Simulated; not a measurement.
# Ru3B2Ce, HSE06: a self-consistent calculation at fixed positions

Program: an electronic-structure code (development build), plane waves with its own PAW datasets. The cell is strained, with displaced atoms. It was generated, and needn't be a real material.

## Input

Lengths are in Å, energies in eV and positions fractional. Keys for the starting density, mixing and convergence are left out.

```yaml
crystal:
  lattice:
    - [5.4734718, 0.03225652, 0.03419247]
    - [-2.70880095, 4.74139731, 0.0022671]
    - [0.01850365, 0.01209976, 2.99724606]
  atoms:
    - { symbol: Ru, position: [0.48477976, 0.98917867, 0.50841858] }
    - { symbol: Ru, position: [0.51390796, 0.50542773, 0.4821829] }
    - { symbol: Ru, position: [0.9875844, 0.47777047, 0.51626894] }
    - { symbol: B, position: [0.32562988, 0.64683125, 0.99498057] }
    - { symbol: B, position: [0.67518594, 0.32235747, 0.9858315] }
    - { symbol: Ce, position: [0.99408, 0.99139527, 0.99139265] }
kpoints:
  mp_grid: { grid: [2, 2, 4], shift: [0, 0, 0] }
magnetization:
  spin_polarized: false
scf:
  occupations: { method: fermi_dirac, width: 0.1343 }
hamiltonian:
  pseudopotentials: { kind: paw }
  xc: hse06
basis:
  ecutwfc: 420
```

## Result

The hybrid ran on the mesh above. Its free energy and density were then corrected to a 4×4×6 mesh, by adding the change that a PBE run showed between the two meshes.

- Free energy: -24535.2204 eV per cell, -4089.2034 eV per atom (its zero depends on the PAW datasets)
- Valence electrons: 66
- k-points at the start of the run: 12
- Spin: not polarised

Electrons near each atom are the smooth valence density's integral over a sphere (radii in Å: Ru 1.40, B 1.15, Ce 1.40). The spheres may overlap, only waves up to 11 Å⁻¹ are summed, and the values aren't ionic charges.

| Atom | Electrons |
|---|---|
| Ru 1 | 15.58 |
| Ru 2 | 15.61 |
| Ru 3 | 15.69 |
| B 4 | 3.15 |
| B 5 | 3.26 |
| Ce 6 | 9.39 |

Long-wave Fourier components of the smooth valence density, as its integral over the cell times exp(-iG·r), in electrons:

| h k l | d, Å | Re | Im |
|---|---|---|---|
| 1 0 0 | 4.768 | -7.03 | 1.22 |
| 0 1 0 | 4.757 | -7.28 | -0.28 |
| 1 -1 0 | 4.720 | -7.34 | -0.15 |
| 0 0 1 | 2.997 | -21.6 | 0.86 |
| 1 1 0 | 2.758 | -2.73 | -3.92 |
| 2 -1 0 | 2.736 | -2.99 | 2.00 |
| 1 -2 0 | 2.730 | -3.23 | -1.96 |
| 1 0 1 | 2.554 | 10.3 | 0.99 |
| 0 1 1 | 2.545 | 10.2 | 0.98 |
| 1 -1 1 | 2.538 | 10.1 | -1.89 |
| 0 1 -1 | 2.527 | 9.76 | -0.26 |
| 1 -1 -1 | 2.522 | 10.1 | 2.29 |
| 1 0 -1 | 2.521 | 10.1 | -1.85 |
| 2 0 0 | 2.384 | 23.6 | 1.51 |

This state isn't known to be the ground state.
